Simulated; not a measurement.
# Sr2Ag2As2, PBE: a self-consistent calculation at fixed positions

Program: an electronic-structure code (development build), plane waves with its own PAW datasets. The cell is a slab in vacuum. It was generated, and needn't be a real material.

## Input

Lengths are in Å, energies in eV and positions fractional. Keys for the starting density, mixing and convergence are left out.

```yaml
crystal:
  lattice:
    - [4.334538, 0.0, 0.0]
    - [-0.534409, 8.049463, 0.0]
    - [0.0, 0.0, 21.05575675]
  atoms:
    - { symbol: Sr, position: [0.950711, 0.991187, 0.43789757] }
    - { symbol: Sr, position: [0.963716, 0.486422, 0.43785439] }
    - { symbol: Ag, position: [0.427031, 0.778155, 0.4988518] }
    - { symbol: Ag, position: [0.927453, 0.258742, 0.56214561] }
    - { symbol: As, position: [0.438676, 0.264341, 0.50433576] }
    - { symbol: As, position: [0.977088, 0.750372, 0.56043951] }
kpoints:
  mp_grid: { grid: [4, 3, 1], shift: [0.0, 0.5, 0.0] }
magnetization:
  spin_polarized: false
scf:
  occupations: { method: fermi_dirac }
hamiltonian:
  pseudopotentials: { kind: paw }
  xc: pbe
basis:
  ecutwfc: 420
efield:
  axis: 3
  dipole_correction: true
  amplitude: -0.125
```

## Result

- Free energy: -31981.0721 eV per cell, -5330.1787 eV per atom (its zero depends on the PAW datasets)
- Energy extrapolated to zero smearing: -31980.9619 eV per cell
- Valence electrons: 88
- k-points at the start of the run: 7
- Spin: not polarised

Electrons near each atom are the smooth valence density's integral over a sphere (radii in Å: Sr 1.40, Ag 1.40, As 1.40). The spheres may overlap, only waves up to 11 Å⁻¹ are summed, and the values aren't ionic charges.

| Atom | Electrons |
|---|---|
| Sr 1 | 8.03 |
| Sr 2 | 8.02 |
| Ag 3 | 18.18 |
| Ag 4 | 18.05 |
| As 5 | 14.10 |
| As 6 | 13.92 |

Long-wave Fourier components of the smooth valence density, as its integral over the cell times exp(-iG·r), in electrons:

| h k l | d, Å | Re | Im |
|---|---|---|---|
| 0 0 1 | 21.056 | -83.0 | 5.65 |
| 0 0 2 | 10.528 | 69.4 | -10.6 |
| 0 1 0 | 8.050 | 0.94 | -0.38 |
| 0 1 1 | 7.519 | 0.92 | -0.35 |
| 0 1 -1 | 7.519 | -2.92 | 0.49 |
| 0 0 3 | 7.019 | -50.7 | 14.1 |
| 0 1 2 | 6.394 | -2.34 | 1.58 |
| 0 1 -2 | 6.394 | 4.66 | 0.06 |
| 0 1 3 | 5.290 | 3.12 | -3.08 |
| 0 1 -3 | 5.290 | -5.89 | -1.14 |
| 0 0 4 | 5.264 | 30.8 | -15.5 |
| 0 1 4 | 4.405 | -3.22 | 4.54 |
| 0 1 -4 | 4.405 | 6.45 | 2.47 |
| 1 0 0 | 4.325 | 12.8 | 0.40 |

This state isn't known to be the ground state.
